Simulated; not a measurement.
# Ni2Y2Al4, PBE: a self-consistent calculation at fixed positions

Program: an electronic-structure code (development build), plane waves with its own PAW datasets. The cell is a known structure type with other elements put in, at an estimated volume. It was generated, and needn't be a real material.

## Input

Lengths are in Å, energies in eV and positions fractional. Keys for the starting density, mixing and convergence are left out.

```yaml
crystal:
  lattice:
    - [3.897129, 0.0, 0.0]
    - [1.948564, -4.705238, 0.0]
    - [0.0, 0.0, -6.592751]
  atoms:
    - { symbol: Ni, position: [0.78756, 0.42488, 0.75] }
    - { symbol: Ni, position: [0.21244, 0.57512, 0.25] }
    - { symbol: "Y", position: [0.06858, 0.86284, 0.75] }
    - { symbol: "Y", position: [0.93142, 0.13716, 0.25] }
    - { symbol: Al, position: [0.35706, 0.28588, 0.95022] }
    - { symbol: Al, position: [0.64294, 0.71412, 0.45022] }
    - { symbol: Al, position: [0.64294, 0.71412, 0.04978] }
    - { symbol: Al, position: [0.35706, 0.28588, 0.54978] }
kpoints:
  mp_grid: { grid: [5, 4, 3], shift: [0.0, 0.0, 0.0] }
magnetization:
  spin_polarized: false
scf:
  occupations: { method: fermi_dirac }
  lower_state_search: "off"
hamiltonian:
  pseudopotentials: { kind: paw }
  xc: pbe
basis:
  ecutwfc: 420
```

## Result

- Free energy: -21530.7102 eV per cell, -2691.3388 eV per atom (its zero depends on the PAW datasets)
- Energy extrapolated to zero smearing: -21530.6404 eV per cell
- Valence electrons: 70
- k-points at the start of the run: 22
- Spin: not polarised

Electrons near each atom are the smooth valence density's integral over a sphere (radii in Å: Ni 1.38, Y 1.40, Al 1.40). The spheres may overlap, only waves up to 11 Å⁻¹ are summed, and the values aren't ionic charges.

| Atom | Electrons |
|---|---|
| Ni 1 | 18.15 |
| Ni 2 | 18.15 |
| Y 3 | 9.18 |
| Y 4 | 9.18 |
| Al 5 | 2.53 |
| Al 6 | 2.53 |
| Al 7 | 2.53 |
| Al 8 | 2.53 |

Long-wave Fourier components of the smooth valence density, as its integral over the cell times exp(-iG·r), in electrons:

| h k l | d, Å | Re | Im |
|---|---|---|---|
| 0 1 0 | 4.705 | -19.6 | 0.00 |
| 0 1 1 | 3.830 | 4.78 | 0.00 |
| 0 1 -1 | 3.830 | -4.78 | 0.00 |
| 1 1 0 | 3.601 | 16.1 | 0.00 |
| 1 0 0 | 3.601 | 16.1 | 0.00 |
| 0 0 2 | 3.296 | -37.8 | 0.00 |
| 1 0 1 | 3.160 | -21.9 | 0.00 |
| 1 0 -1 | 3.160 | 21.9 | 0.00 |
| 1 1 1 | 3.160 | 21.9 | 0.00 |
| 1 1 -1 | 3.160 | -21.9 | 0.00 |
| 0 1 2 | 2.700 | 16.8 | 0.00 |
| 0 1 -2 | 2.700 | 16.8 | 0.00 |
| 1 2 0 | 2.444 | -13.1 | 0.00 |
| 1 -1 0 | 2.444 | -13.1 | 0.00 |

This state isn't known to be the ground state.
